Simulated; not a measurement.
# Cd2I4, LDA: a self-consistent calculation at fixed positions

Program: an electronic-structure code (development build), plane waves with its own PAW datasets. The cell is strained, with displaced atoms. It was generated, and needn't be a real material.

## Input

Lengths are in Å, energies in eV and positions fractional. Keys for the starting density, mixing and convergence are left out.

```yaml
crystal:
  lattice:
    - [4.286258, 0.028969, 0.011401]
    - [-2.118041, 3.500186, -0.003559]
    - [0.036757, 0.007973, 13.490024]
  atoms:
    - { symbol: Cd, position: [0.300218, 0.602587, 0.967824] }
    - { symbol: Cd, position: [0.662506, 0.273083, 0.485019] }
    - { symbol: I, position: [0.373481, 0.644399, 0.387297] }
    - { symbol: I, position: [0.667383, 0.386114, 0.861333] }
    - { symbol: I, position: [0.948766, 0.952336, 0.590589] }
    - { symbol: I, position: [0.940118, 0.032498, 0.11742] }
kpoints:
  mp_grid: { grid: [5, 5, 2], shift: [0.0, 0.0, 0.0] }
magnetization:
  spin_polarized: false
scf:
  occupations: { method: fermi_dirac }
  lower_state_search: "off"
hamiltonian:
  pseudopotentials: { kind: paw }
  xc: lda
total_charge: -1
basis:
  ecutwfc: 420
```

## Result

- Free energy: -45651.7641 eV per cell, -7608.6274 eV per atom (its zero depends on the PAW datasets)
- Energy extrapolated to zero smearing: -45651.7299 eV per cell
- Valence electrons: 109
- k-points at the start of the run: 26
- Spin: not polarised

Electrons near each atom are the smooth valence density's integral over a sphere (radii in Å: Cd 1.40, I 1.40). The spheres may overlap, only waves up to 11 Å⁻¹ are summed, and the values aren't ionic charges.

| Atom | Electrons |
|---|---|
| Cd 1 | 18.86 |
| Cd 2 | 19.06 |
| I 3 | 15.29 |
| I 4 | 15.23 |
| I 5 | 15.27 |
| I 6 | 15.14 |

Long-wave Fourier components of the smooth valence density, as its integral over the cell times exp(-iG·r), in electrons:

| h k l | d, Å | Re | Im |
|---|---|---|---|
| 0 0 1 | 13.490 | -3.87 | 1.74 |
| 0 0 2 | 6.745 | 42.1 | 11.5 |
| 0 0 3 | 4.497 | -12.9 | 2.67 |
| 1 0 0 | 3.682 | -4.50 | 8.41 |
| 1 -1 0 | 3.637 | 1.32 | 11.4 |
| 1 0 1 | 3.557 | -3.73 | -14.3 |
| 1 0 -1 | 3.547 | 12.5 | -13.0 |
| 1 -1 1 | 3.515 | 20.1 | 10.8 |
| 0 1 0 | 3.514 | -7.43 | -3.13 |
| 1 -1 -1 | 3.508 | -12.6 | 12.5 |
| 0 1 1 | 3.402 | -5.43 | 1.24 |
| 0 1 -1 | 3.400 | -15.3 | 12.6 |
| 0 0 4 | 3.373 | -15.7 | 4.85 |
| 1 0 2 | 3.239 | 2.19 | -36.6 |

This state isn't known to be the ground state.
